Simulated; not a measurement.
# La3Sn, r2SCAN: a self-consistent calculation at fixed positions

Program: an electronic-structure code (development build), plane waves with its own PAW datasets. The cell is a known structure type with other elements put in, then strained and with its atoms displaced. It was generated, and needn't be a real material.

## Input

Lengths are in Å, energies in eV and positions fractional. Keys for the starting density, mixing and convergence are left out.

```yaml
crystal:
  lattice:
    - [5.032895, -0.007931, -0.003161]
    - [-0.007931, 5.048847, -0.001916]
    - [-0.003161, -0.001916, 5.044836]
  atoms:
    - { symbol: La, position: [0.002502, 0.516184, 0.496052] }
    - { symbol: La, position: [0.489402, 0.011989, 0.482247] }
    - { symbol: La, position: [0.462508, 0.505131, 0.994247] }
    - { symbol: Sn, position: [0.974922, 0.00135, 0.019211] }
kpoints:
  mp_grid: { grid: [4, 4, 4], shift: [0.5, 0.5, 0.5] }
magnetization:
  spin_polarized: false
scf:
  occupations: { method: fermi_dirac, width: 0.0183 }
  lower_state_search: "off"
hamiltonian:
  pseudopotentials: { kind: paw }
  xc: r2scan
basis:
  ecutwfc: 500
```

## Result

- Free energy: -24834.8222 eV per cell, -6208.7056 eV per atom (its zero depends on the PAW datasets)
- Energy extrapolated to zero smearing: -24834.8149 eV per cell
- Valence electrons: 47
- k-points at the start of the run: 32
- Spin: not polarised

Electrons near each atom are the smooth valence density's integral over a sphere (radii in Å: La 1.40, Sn 1.40). The spheres may overlap, only waves up to 11 Å⁻¹ are summed, and the values aren't ionic charges.

| Atom | Electrons |
|---|---|
| La 1 | 8.30 |
| La 2 | 8.29 |
| La 3 | 8.30 |
| Sn 4 | 12.30 |

Long-wave Fourier components of the smooth valence density, as the integral over the cell of the density times exp(-iG·r), in electrons:

| h k l | d, Å | Re | Im |
|---|---|---|---|
| 0 1 0 | 5.049 | 3.98 | 0.35 |
| 0 0 1 | 5.045 | 3.92 | -2.14 |
| 1 0 0 | 5.033 | 4.04 | -0.56 |
| 1 -1 0 | 3.570 | 4.10 | 1.76 |
| 0 1 -1 | 3.570 | 4.34 | 1.71 |
| 0 1 1 | 3.567 | 4.25 | -1.82 |
| 1 0 -1 | 3.565 | 4.08 | 1.55 |
| 1 0 1 | 3.561 | 4.44 | -0.16 |
| 1 1 0 | 3.559 | 4.16 | 3.08 |
| 1 -1 -1 | 2.915 | 18.7 | 3.44 |
| 1 -1 1 | 2.914 | 18.8 | 2.83 |
| 1 1 -1 | 2.910 | 18.7 | 1.75 |
| 1 1 1 | 2.906 | 18.9 | 1.14 |
| 0 2 0 | 2.524 | 15.1 | -1.28 |

This state isn't known to be the ground state.
